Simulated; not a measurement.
# Ta4Sb4Eu2, r2SCAN: a self-consistent calculation at fixed positions

Program: an electronic-structure code (development build), plane waves with its own PAW datasets. The cell is a known structure type with other elements put in, at an estimated volume. It was generated, and needn't be a real material.

## Input

Lengths are in Å, energies in eV and positions fractional. Keys for the starting density, mixing and convergence are left out.

```yaml
crystal:
  lattice:
    - [2.36018642, 4.08796492, 0.0]
    - [7.08056126, -4.08796492, 0.0]
    - [0.0, 0.0, 7.76574445]
  atoms:
    - { symbol: Ta, position: [0.0, 0.3333, 0.6308] }
    - { symbol: Ta, position: [0.5, 0.8333, 0.6308] }
    - { symbol: Ta, position: [0.0, 0.6667, 0.3692] }
    - { symbol: Ta, position: [0.5, 0.1667, 0.3692] }
    - { symbol: Sb, position: [0.0, 0.6667, 0.7471] }
    - { symbol: Sb, position: [0.5, 0.1667, 0.7471] }
    - { symbol: Sb, position: [0.0, 0.3333, 0.2529] }
    - { symbol: Sb, position: [0.5, 0.8333, 0.2529] }
    - { symbol: Eu, position: [0.0, 0.0, 0.0], spin: 7.0 }
    - { symbol: Eu, position: [0.5, 0.5, 0.0], spin: -7.0 }
kpoints:
  mp_grid: { grid: [4, 3, 3], shift: [0.5, 0.5, 0.0] }
magnetization:
  spin_polarized: true
scf:
  occupations: { method: gaussian, width: 0.0149 }
hamiltonian:
  pseudopotentials: { kind: paw }
  xc: r2scan
basis:
  ecutwfc: 500
```

## Result

- Free energy: -83333.9666 eV per cell, -8333.3967 eV per atom (its zero depends on the PAW datasets)
- Energy extrapolated to zero smearing: -83333.9665 eV per cell
- Valence electrons: 146
- k-points at the start of the run: 18 (the crystal's symmetry wasn't imposed)
- Spin: collinear
- Total spin moment of the cell: about 0.0 μB

Electrons near each atom are the smooth valence density's integral over a sphere (radii in Å: Ta 1.40, Sb 1.40, Eu 1.40). The spheres may overlap, only waves up to 11 Å⁻¹ are summed, and the values aren't ionic charges. The spin moments are the program's own, from other spheres that don't overlap.

| Atom | Electrons | Spin moment, μB |
|---|---|---|
| Ta 1 | 10.87 | 0.02 |
| Ta 2 | 10.87 | -0.03 |
| Ta 3 | 10.87 | 0.03 |
| Ta 4 | 10.87 | -0.02 |
| Sb 5 | 13.29 | 0.01 |
| Sb 6 | 13.29 | -0.01 |
| Sb 7 | 13.29 | 0.01 |
| Sb 8 | 13.29 | -0.01 |
| Eu 9 | 14.76 | 6.88 |
| Eu 10 | 14.76 | -6.88 |

Long-wave Fourier components of the smooth valence density, as its integral over the cell times exp(-iG·r), in electrons:

| h k l | d, Å | Re | Im |
|---|---|---|---|
| 0 0 1 | 7.766 | -2.00 | 0.00 |
| 1 -1 0 | 4.088 | -15.3 | 0.00 |
| 0 2 0 | 4.088 | -15.3 | 0.00 |
| 1 1 0 | 4.088 | -15.3 | 0.00 |
| 0 0 2 | 3.883 | -21.4 | 0.00 |
| 1 -1 1 | 3.617 | 48.9 | 0.00 |
| 1 -1 -1 | 3.617 | 18.0 | 0.00 |
| 0 2 1 | 3.617 | 48.9 | 0.00 |
| 0 2 -1 | 3.617 | 18.0 | 0.00 |
| 1 1 1 | 3.617 | 18.0 | 0.00 |
| 1 1 -1 | 3.617 | 48.9 | 0.00 |
| 1 -1 2 | 2.815 | 55.6 | 0.00 |
| 1 -1 -2 | 2.815 | 16.6 | 0.00 |
| 0 2 2 | 2.815 | 55.6 | 0.00 |

This state isn't known to be the ground state.
